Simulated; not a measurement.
# Sb2F6, r2SCAN: a self-consistent calculation at fixed positions

Program: an electronic-structure code (development build), plane waves with its own PAW datasets. The cell is strained, with displaced atoms. It was generated, and needn't be a real material.

## Input

Lengths are in Å, energies in eV and positions fractional. Keys for the starting density, mixing and convergence are left out.

```yaml
crystal:
  lattice:
    - [2.398042, 3.671294, -0.06765]
    - [2.45129, -3.706626, 0.052339]
    - [0.022456, 0.116773, -7.135492]
  atoms:
    - { symbol: Sb, position: [0.207389, 0.77979, 0.74818] }
    - { symbol: Sb, position: [0.8016, 0.211933, 0.25267] }
    - { symbol: F, position: [0.612544, 0.70069, 0.753442] }
    - { symbol: F, position: [0.711423, 0.60777, 0.248391] }
    - { symbol: F, position: [0.031916, 0.444801, 0.93318] }
    - { symbol: F, position: [0.039058, 0.438665, 0.563747] }
    - { symbol: F, position: [0.448976, 0.047556, 0.073846] }
    - { symbol: F, position: [0.445873, 0.035524, 0.424547] }
kpoints:
  mp_grid: { grid: [5, 5, 3], shift: [0.5, 0.5, 0.0] }
magnetization:
  spin_polarized: false
scf:
  occupations: { method: gaussian, width: 0.0122 }
  lower_state_search: "off"
hamiltonian:
  pseudopotentials: { kind: paw }
  xc: r2scan
basis:
  ecutwfc: 500
```

## Result

- Free energy: -17859.0370 eV per cell, -2232.3796 eV per atom (its zero depends on the PAW datasets)
- Energy extrapolated to zero smearing: -17859.0370 eV per cell
- Valence electrons: 72
- k-points at the start of the run: 38
- Spin: not polarised

Electrons near each atom are the smooth valence density's integral over a sphere (radii in Å: Sb 1.40, F 0.96). The spheres may overlap, only waves up to 11 Å⁻¹ are summed, and the values aren't ionic charges.

| Atom | Electrons |
|---|---|
| Sb 1 | 13.37 |
| Sb 2 | 13.42 |
| F 3 | 6.77 |
| F 4 | 6.77 |
| F 5 | 6.78 |
| F 6 | 6.79 |
| F 7 | 6.77 |
| F 8 | 6.80 |

Long-wave Fourier components of the smooth valence density, as the integral over the cell of the density times exp(-iG·r), in electrons:

| h k l | d, Å | Re | Im |
|---|---|---|---|
| 0 0 1 | 7.133 | -0.14 | -0.76 |
| 0 1 0 | 4.079 | -1.71 | 2.14 |
| 1 0 0 | 4.024 | 0.39 | 2.95 |
| 1 -1 0 | 3.687 | -27.3 | 0.41 |
| 0 0 2 | 3.566 | -16.5 | 0.45 |
| 0 1 -1 | 3.560 | 20.5 | 7.14 |
| 1 0 1 | 3.541 | 19.6 | 6.34 |
| 0 1 1 | 3.522 | -20.9 | -7.07 |
| 1 0 -1 | 3.470 | -19.9 | -5.44 |
| 1 -1 1 | 3.320 | -2.33 | -0.35 |
| 1 -1 -1 | 3.233 | 2.94 | -0.94 |
| 0 1 -2 | 2.702 | 1.37 | -12.2 |
| 1 0 2 | 2.701 | 0.80 | -11.6 |
| 0 1 2 | 2.668 | 1.20 | -12.2 |

This state isn't known to be the ground state.
